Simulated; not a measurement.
# S4Tl3Ta, LDA with spin-orbit coupling: a self-consistent calculation at fixed positions

Program: an electronic-structure code (development build), plane waves with its own PAW datasets. The cell matches entry 2310548 of the Crystallography Open Database, at 0.990 times its volume per atom.

## Input

Lengths are in Å, energies in eV and positions fractional. Keys for the starting density, mixing and convergence are left out.

```yaml
crystal:
  lattice:
    - [-3.82252, 3.82252, 3.82252]
    - [3.82252, -3.82252, 3.82252]
    - [3.82252, 3.82252, -3.82252]
  atoms:
    - { symbol: S, position: [0.36, 0.36, 0.36] }
    - { symbol: S, position: [0.64, 0.0, 0.0] }
    - { symbol: S, position: [0.0, 0.0, 0.64] }
    - { symbol: S, position: [0.0, 0.64, 0.0] }
    - { symbol: Tl, position: [0.0, 0.5, 0.5] }
    - { symbol: Tl, position: [0.5, 0.0, 0.5] }
    - { symbol: Tl, position: [0.5, 0.5, 0.0] }
    - { symbol: Ta, position: [0.0, 0.0, 0.0] }
kpoints:
  mp_grid: { grid: [4, 4, 4], shift: [0.0, 0.0, 0.0] }
magnetization:
  noncollinear: true
  spin_orbit: true
scf:
  occupations: { method: fermi_dirac }
hamiltonian:
  pseudopotentials: { kind: paw_fr }
  xc: lda
basis:
  ecutwfc: 420
```

## Result

- Free energy: -46728.3642 eV per cell, -5841.0455 eV per atom (its zero depends on the PAW datasets)
- Energy extrapolated to zero smearing: -46728.3642 eV per cell
- Valence electrons: 76
- k-points at the start of the run: 8
- Spin: spinor wavefunctions, with every site's spin moment under 0.01 μB

Electrons near each atom are the smooth valence density's integral over a sphere (radii in Å: S 1.32, Tl 1.40, Ta 1.40). The spheres may overlap, only waves up to 11 Å⁻¹ are summed, and the values aren't ionic charges.

| Atom | Electrons |
|---|---|
| S 1 | 5.22 |
| S 2 | 5.22 |
| S 3 | 5.22 |
| S 4 | 5.22 |
| Tl 5 | 11.16 |
| Tl 6 | 11.16 |
| Tl 7 | 11.16 |
| Ta 8 | 11.20 |

Long-wave Fourier components of the smooth valence density, as its integral over the cell times exp(-iG·r), in electrons:

| h k l | d, Å | Re | Im |
|---|---|---|---|
| 0 0 1 | 5.406 | 3.18 | 0.00 |
| 0 1 0 | 5.406 | 3.18 | 0.00 |
| 0 1 -1 | 5.406 | 3.18 | 0.00 |
| 1 0 0 | 5.406 | 3.18 | 0.00 |
| 1 0 -1 | 5.406 | 3.18 | 0.00 |
| 1 -1 0 | 5.406 | 3.18 | 0.00 |
| 1 1 -1 | 3.822 | 24.6 | 0.00 |
| 1 -1 1 | 3.822 | 24.6 | 0.00 |
| 1 -1 -1 | 3.822 | 24.6 | 0.00 |
| 2 0 -1 | 3.121 | -1.77 | -7.10 |
| 0 1 1 | 3.121 | -1.77 | 7.10 |
| 0 1 -2 | 3.121 | -1.77 | 7.10 |
| 0 2 -1 | 3.121 | -1.77 | -7.10 |
| 1 0 1 | 3.121 | -1.77 | 7.10 |

This state isn't known to be the ground state.
